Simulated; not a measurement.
# B2F, r2SCAN: a self-consistent calculation at fixed positions

Program: an electronic-structure code (development build), plane waves with its own PAW datasets. The cell is a known structure type with other elements put in, at an estimated volume, with no exact symmetry. It was generated, and needn't be a real material.

## Input

Lengths are in Å, energies in eV and positions fractional. Keys for the starting density, mixing and convergence are left out.

```yaml
crystal:
  lattice:
    - [1.42617891, 2.48626172, -0.01378001]
    - [-1.41143095, 2.47774776, -0.00371934]
    - [-0.01263652, -0.01268868, 3.5491872]
  atoms:
    - { symbol: B, position: [0.318731, 0.333596, 0.492337] }
    - { symbol: B, position: [0.64811, 0.697036, 0.472819] }
    - { symbol: F, position: [0.05769, 0.986356, 0.002857] }
kpoints:
  mp_grid: { grid: [7, 7, 5], shift: [0.5, 0.5, 0.5] }
magnetization:
  spin_polarized: false
scf:
  occupations: { method: fermi_dirac }
  lower_state_search: "off"
hamiltonian:
  pseudopotentials: { kind: paw }
  xc: r2scan
basis:
  ecutwfc: 500
```

## Result

- Free energy: -1118.6189 eV per cell, -372.8730 eV per atom (its zero depends on the PAW datasets)
- Energy extrapolated to zero smearing: -1118.5994 eV per cell
- Valence electrons: 13
- k-points at the start of the run: 123
- Spin: not polarised

Electrons near each atom are the smooth valence density's integral over a sphere (radii in Å: B 1.15, F 0.96). The spheres may overlap, only waves up to 11 Å⁻¹ are summed, and the values aren't ionic charges.

| Atom | Electrons |
|---|---|
| B 1 | 3.15 |
| B 2 | 3.16 |
| F 3 | 6.63 |

Long-wave Fourier components of the smooth valence density, as its integral over the cell times exp(-iG·r), in electrons:

| h k l | d, Å | Re | Im |
|---|---|---|---|
| 0 0 1 | 3.549 | 2.44 | -0.45 |
| 1 1 0 | 2.482 | 3.65 | -1.33 |
| 1 0 0 | 2.470 | 3.66 | -1.78 |
| 0 1 0 | 2.457 | 4.17 | 0.47 |
| 1 1 -1 | 2.041 | 4.62 | -1.11 |
| 1 0 -1 | 2.037 | 4.35 | -1.38 |
| 1 1 1 | 2.027 | 4.50 | -1.11 |
| 0 1 1 | 2.023 | 4.41 | 0.28 |
| 1 0 1 | 2.018 | 4.29 | -1.39 |
| 0 1 -1 | 2.018 | 4.35 | 0.35 |
| 0 0 2 | 1.774 | 4.62 | 0.10 |
| 1 1 -2 | 1.448 | 2.14 | -0.53 |
| 1 0 -2 | 1.448 | 2.14 | -0.76 |
| 0 1 2 | 1.440 | 2.30 | 0.10 |

This state isn't known to be the ground state.
